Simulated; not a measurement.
# In2F6, PBE: a self-consistent calculation at fixed positions

Program: an electronic-structure code (development build), plane waves with its own PAW datasets. The cell is strained, with displaced atoms. It was generated, and needn't be a real material.

## Input

Lengths are in Å, energies in eV and positions fractional. Keys for the starting density, mixing and convergence are left out.

```yaml
crystal:
  lattice:
    - [5.430091, -0.027029, -0.048485]
    - [-2.738454, 4.77882, 0.04357]
    - [-2.765797, 1.621719, 4.86162]
  atoms:
    - { symbol: In, position: [0.988526, 0.970343, 0.023963] }
    - { symbol: In, position: [0.503854, 0.495052, 0.555152] }
    - { symbol: F, position: [0.87329, 0.745712, 0.748516] }
    - { symbol: F, position: [0.304016, 0.420891, 0.760214] }
    - { symbol: F, position: [0.670031, 0.132848, 0.763102] }
    - { symbol: F, position: [0.122545, 0.213311, 0.277724] }
    - { symbol: F, position: [0.747009, 0.626867, 0.274078] }
    - { symbol: F, position: [0.370713, 0.851245, 0.267626] }
kpoints:
  mp_grid: { grid: [4, 4, 4], shift: [0.0, 0.5, 0.5] }
magnetization:
  spin_polarized: false
scf:
  occupations: { method: gaussian, width: 0.167 }
  lower_state_search: "off"
hamiltonian:
  pseudopotentials: { kind: paw }
  xc: pbe
basis:
  ecutwfc: 420
```

## Result

- Free energy: -16047.5267 eV per cell, -2005.9408 eV per atom (its zero depends on the PAW datasets)
- Energy extrapolated to zero smearing: -16047.5267 eV per cell
- Valence electrons: 68
- k-points at the start of the run: 32
- Spin: not polarised

Electrons near each atom are the smooth valence density's integral over a sphere (radii in Å: In 1.40, F 0.96). The spheres may overlap, only waves up to 11 Å⁻¹ are summed, and the values aren't ionic charges.

| Atom | Electrons |
|---|---|
| In 1 | 11.61 |
| In 2 | 12.14 |
| F 3 | 6.76 |
| F 4 | 6.82 |
| F 5 | 6.75 |
| F 6 | 6.69 |
| F 7 | 6.72 |
| F 8 | 6.73 |

Long-wave Fourier components of the smooth valence density, as its integral over the cell times exp(-iG·r), in electrons:

| h k l | d, Å | Re | Im |
|---|---|---|---|
| 0 0 1 | 4.830 | -1.48 | 1.96 |
| 1 -1 -1 | 4.529 | 0.52 | -1.32 |
| 0 1 0 | 4.516 | -0.89 | 3.57 |
| 1 0 0 | 4.454 | -0.67 | 2.35 |
| 0 1 1 | 3.996 | 22.2 | -5.50 |
| 1 0 -1 | 3.962 | 23.1 | 5.90 |
| 1 -1 0 | 3.930 | 24.1 | -0.50 |
| 1 -1 -2 | 2.905 | 8.37 | 3.79 |
| 0 1 -1 | 2.873 | 9.41 | 6.32 |
| 1 0 1 | 2.853 | 7.50 | -3.50 |
| 1 -2 -1 | 2.754 | -2.51 | 2.98 |
| 1 1 0 | 2.730 | 5.30 | 2.15 |
| 2 -1 -1 | 2.715 | -4.02 | 4.98 |
| 0 1 2 | 2.485 | 2.55 | 1.51 |

This state isn't known to be the ground state.
